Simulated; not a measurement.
# Li4Y4O8, r2SCAN: a self-consistent calculation at fixed positions

Program: an electronic-structure code (development build), plane waves with its own PAW datasets. The cell is a slab in vacuum. It was generated, and needn't be a real material.

## Input

Lengths are in Å, energies in eV and positions fractional. Keys for the starting density, mixing and convergence are left out.

```yaml
crystal:
  lattice:
    - [6.218339, 0.0, 0.0]
    - [0.00746, -6.276837, 0.0]
    - [0.0, 0.0, 16.03603]
  atoms:
    - { symbol: Li, position: [0.621709, 0.108076, 0.089254] }
    - { symbol: Li, position: [0.128747, 0.375268, 0.270062] }
    - { symbol: Li, position: [0.381938, 0.589667, 0.102459] }
    - { symbol: Li, position: [0.847153, 0.834704, 0.269926] }
    - { symbol: "Y", position: [0.128294, 0.115702, 0.103163] }
    - { symbol: "Y", position: [0.631682, 0.33803, 0.260531] }
    - { symbol: "Y", position: [0.875762, 0.595527, 0.106497] }
    - { symbol: "Y", position: [0.356563, 0.874285, 0.281202] }
    - { symbol: O, position: [0.125707, 0.768821, 0.163232] }
    - { symbol: O, position: [0.646621, 0.68965, 0.199952] }
    - { symbol: O, position: [0.881186, 0.963547, 0.042016] }
    - { symbol: O, position: [0.330984, 0.497455, 0.342268] }
    - { symbol: O, position: [0.103094, 0.400238, 0.005367] }
    - { symbol: O, position: [0.63124, 0.539296, 0.007037] }
    - { symbol: O, position: [0.860549, 0.300544, 0.170972] }
    - { symbol: O, position: [0.397896, 0.199861, 0.176954] }
kpoints:
  mp_grid: { grid: [3, 3, 1], shift: [0.0, 0.0, 0.0] }
magnetization:
  spin_polarized: false
scf:
  occupations: { method: gaussian, width: 0.0142 }
  lower_state_search: "off"
hamiltonian:
  pseudopotentials: { kind: paw }
  xc: r2scan
basis:
  ecutwfc: 500
```

## Result

- Free energy: -20817.5273 eV per cell, -1301.0955 eV per atom (its zero depends on the PAW datasets)
- Energy extrapolated to zero smearing: -20817.5255 eV per cell
- Valence electrons: 104
- k-points at the start of the run: 5
- Spin: not polarised

Electrons near each atom are the smooth valence density's integral over a sphere (radii in Å: Li 1.40, Y 1.40, O 0.95). The spheres may overlap, only waves up to 11 Å⁻¹ are summed, and the values aren't ionic charges.

| Atom | Electrons |
|---|---|
| Li 1 | 2.86 |
| Li 2 | 2.97 |
| Li 3 | 2.64 |
| Li 4 | 2.89 |
| Y 5 | 9.16 |
| Y 6 | 9.07 |
| Y 7 | 9.21 |
| Y 8 | 8.64 |
| O 9 | 5.69 |
| O 10 | 5.69 |
| O 11 | 5.61 |
| O 12 | 5.53 |
| O 13 | 5.40 |
| O 14 | 5.39 |
| O 15 | 5.80 |
| O 16 | 5.73 |

Long-wave Fourier components of the smooth valence density, as its integral over the cell times exp(-iG·r), in electrons:

| h k l | d, Å | Re | Im |
|---|---|---|---|
| 0 0 1 | 16.036 | 43.1 | -71.0 |
| 0 0 2 | 8.018 | -16.4 | -33.7 |
| 0 1 0 | 6.277 | -12.0 | -2.60 |
| 1 0 0 | 6.218 | 2.37 | 1.03 |
| 0 1 1 | 5.845 | -4.26 | 2.33 |
| 0 1 -1 | 5.845 | -2.39 | -7.74 |
| 1 0 1 | 5.798 | 13.3 | 12.7 |
| 1 0 -1 | 5.798 | 16.3 | 3.61 |
| 0 0 3 | 5.345 | -0.66 | -1.87 |
| 0 1 2 | 4.942 | -4.17 | -5.07 |
| 0 1 -2 | 4.942 | 0.08 | 3.17 |
| 1 0 2 | 4.914 | 23.7 | -11.3 |
| 1 0 -2 | 4.914 | 7.57 | 18.6 |
| 1 1 0 | 4.420 | 2.89 | -7.41 |

This state isn't known to be the ground state.
